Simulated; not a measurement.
# Sc2O2Br2, r2SCAN: a self-consistent calculation at fixed positions

Program: an electronic-structure code (development build), plane waves with its own PAW datasets. The cell is a known structure type with other elements put in, at an estimated volume. It was generated, and needn't be a real material.

## Input

Lengths are in Å, energies in eV and positions fractional. Keys for the starting density, mixing and convergence are left out.

```yaml
crystal:
  lattice:
    - [3.871326, 0.0, 0.0]
    - [0.0, 3.871326, 0.0]
    - [0.0, 0.0, 7.287372]
  atoms:
    - { symbol: Sc, position: [0.0, 0.5, 0.16] }
    - { symbol: Sc, position: [0.5, 0.0, 0.84] }
    - { symbol: O, position: [0.0, 0.0, 0.0] }
    - { symbol: O, position: [0.5, 0.5, 0.0] }
    - { symbol: Br, position: [0.0, 0.5, 0.64] }
    - { symbol: Br, position: [0.5, 0.0, 0.36] }
kpoints:
  mp_grid: { grid: [5, 5, 3], shift: [0.0, 0.0, 0.0] }
magnetization:
  spin_polarized: false
scf:
  occupations: { method: fermi_dirac }
  lower_state_search: "off"
hamiltonian:
  pseudopotentials: { kind: paw }
  xc: r2scan
basis:
  ecutwfc: 500
```

## Result

- Free energy: -11015.3178 eV per cell, -1835.8863 eV per atom (its zero depends on the PAW datasets)
- Energy extrapolated to zero smearing: -11015.3178 eV per cell
- Valence electrons: 48
- k-points at the start of the run: 12
- Spin: not polarised

Electrons near each atom are the smooth valence density's integral over a sphere (radii in Å: Sc 1.40, O 0.95, Br 1.40). The spheres may overlap, only waves up to 11 Å⁻¹ are summed, and the values aren't ionic charges.

| Atom | Electrons |
|---|---|
| Sc 1 | 9.29 |
| Sc 2 | 9.29 |
| O 3 | 5.67 |
| O 4 | 5.67 |
| Br 5 | 6.14 |
| Br 6 | 6.14 |

Long-wave Fourier components of the smooth valence density, as the integral over the cell of the density times exp(-iG·r), in electrons:

| h k l | d, Å | Re | Im |
|---|---|---|---|
| 0 0 1 | 7.287 | 14.2 | 0.00 |
| 0 0 2 | 3.644 | 2.74 | 0.00 |
| 0 1 1 | 3.419 | 0.00 | 5.92 |
| 0 1 -1 | 3.419 | 0.00 | -5.92 |
| 1 0 1 | 3.419 | 0.00 | -5.92 |
| 1 0 -1 | 3.419 | 0.00 | 5.92 |
| 1 1 0 | 2.737 | -7.62 | 0.00 |
| 1 -1 0 | 2.737 | -7.62 | 0.00 |
| 0 1 2 | 2.653 | 0.00 | 14.5 |
| 0 1 -2 | 2.653 | 0.00 | -14.5 |
| 1 0 2 | 2.653 | 0.00 | -14.5 |
| 1 0 -2 | 2.653 | 0.00 | 14.5 |
| 1 1 1 | 2.563 | 4.86 | 0.00 |
| 1 1 -1 | 2.563 | 4.86 | 0.00 |

This state isn't known to be the ground state.
